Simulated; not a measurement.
# P3O8Hf, a composed functional: a self-consistent calculation at fixed positions

Program: an electronic-structure code (development build), plane waves with its own PAW datasets. The cell is a known structure type with other elements put in, then strained and with its atoms displaced. It was generated, and needn't be a real material.

## Input

Lengths are in Å, energies in eV and positions fractional. Keys for the starting density, mixing and convergence are left out.

```yaml
crystal:
  lattice:
    - [4.954196, -0.002866, 0.025979]
    - [-2.47958, 4.292607, -0.049096]
    - [0.038942, -0.062497, 7.430268]
  atoms:
    - { symbol: P, position: [0.98566, 0.99712, 0.002671] }
    - { symbol: P, position: [0.363983, 0.652771, 0.734654] }
    - { symbol: P, position: [0.669492, 0.33237, 0.271657] }
    - { symbol: O, position: [0.359866, 0.688757, 0.944917] }
    - { symbol: O, position: [0.649104, 0.332145, 0.066169] }
    - { symbol: Hf, position: [0.007988, 0.015206, 0.503335] }
    - { symbol: O, position: [0.189903, 0.353094, 0.660909] }
    - { symbol: O, position: [0.637842, 0.836822, 0.650407] }
    - { symbol: O, position: [0.16125, 0.826792, 0.67874] }
    - { symbol: O, position: [0.320403, 0.146827, 0.332812] }
    - { symbol: O, position: [0.84766, 0.62776, 0.335615] }
    - { symbol: O, position: [0.827927, 0.187409, 0.333821] }
kpoints:
  mp_grid: { grid: [4, 4, 3], shift: [0.0, 0.0, 0.5] }
magnetization:
  spin_polarized: false
scf:
  occupations: { method: fermi_dirac }
  lower_state_search: "off"
hamiltonian:
  pseudopotentials: { kind: paw }
  xc:
    exchange: { pbe: { weight: 1.0, kappa: 0.562, mu: 0.2175 } }
    correlation: pbe
basis:
  ecutwfc: 420
```

## Result

- Free energy: -22492.4415 eV per cell, -1874.3701 eV per atom (its zero depends on the PAW datasets)
- Energy extrapolated to zero smearing: -22492.3560 eV per cell
- Valence electrons: 89
- k-points at the start of the run: 26
- Spin: not polarised

Electrons near each atom are the smooth valence density's integral over a sphere (radii in Å: P 1.39, O 0.95, Hf 1.40). The spheres may overlap, only waves up to 11 Å⁻¹ are summed, and the values aren't ionic charges.

| Atom | Electrons |
|---|---|
| P 1 | 3.38 |
| P 2 | 10.92 |
| P 3 | 11.66 |
| O 4 | 5.70 |
| O 5 | 5.76 |
| Hf 6 | 25.38 |
| O 7 | 6.22 |
| O 8 | 6.24 |
| O 9 | 5.84 |
| O 10 | 6.03 |
| O 11 | 6.18 |
| O 12 | 6.16 |

Long-wave Fourier components of the smooth valence density, as its integral over the cell times exp(-iG·r), in electrons:

| h k l | d, Å | Re | Im |
|---|---|---|---|
| 0 0 1 | 7.429 | -27.7 | -0.15 |
| 1 -1 0 | 4.292 | 18.4 | 0.34 |
| 0 1 0 | 4.291 | 19.4 | -2.05 |
| 1 0 0 | 4.288 | 18.4 | -1.41 |
| 1 -1 1 | 3.745 | -38.3 | 1.04 |
| 0 1 -1 | 3.743 | -7.07 | 1.51 |
| 1 0 1 | 3.715 | -9.82 | -0.10 |
| 0 0 2 | 3.715 | 10.2 | -1.27 |
| 1 0 -1 | 3.713 | -39.3 | 2.41 |
| 0 1 1 | 3.689 | -38.0 | 3.44 |
| 1 -1 -1 | 3.689 | -6.69 | -3.23 |
| 1 -1 2 | 2.833 | 20.0 | 0.17 |
| 0 1 -2 | 2.832 | 12.6 | -0.30 |
| 1 0 2 | 2.809 | 10.6 | 1.54 |

This state isn't known to be the ground state.
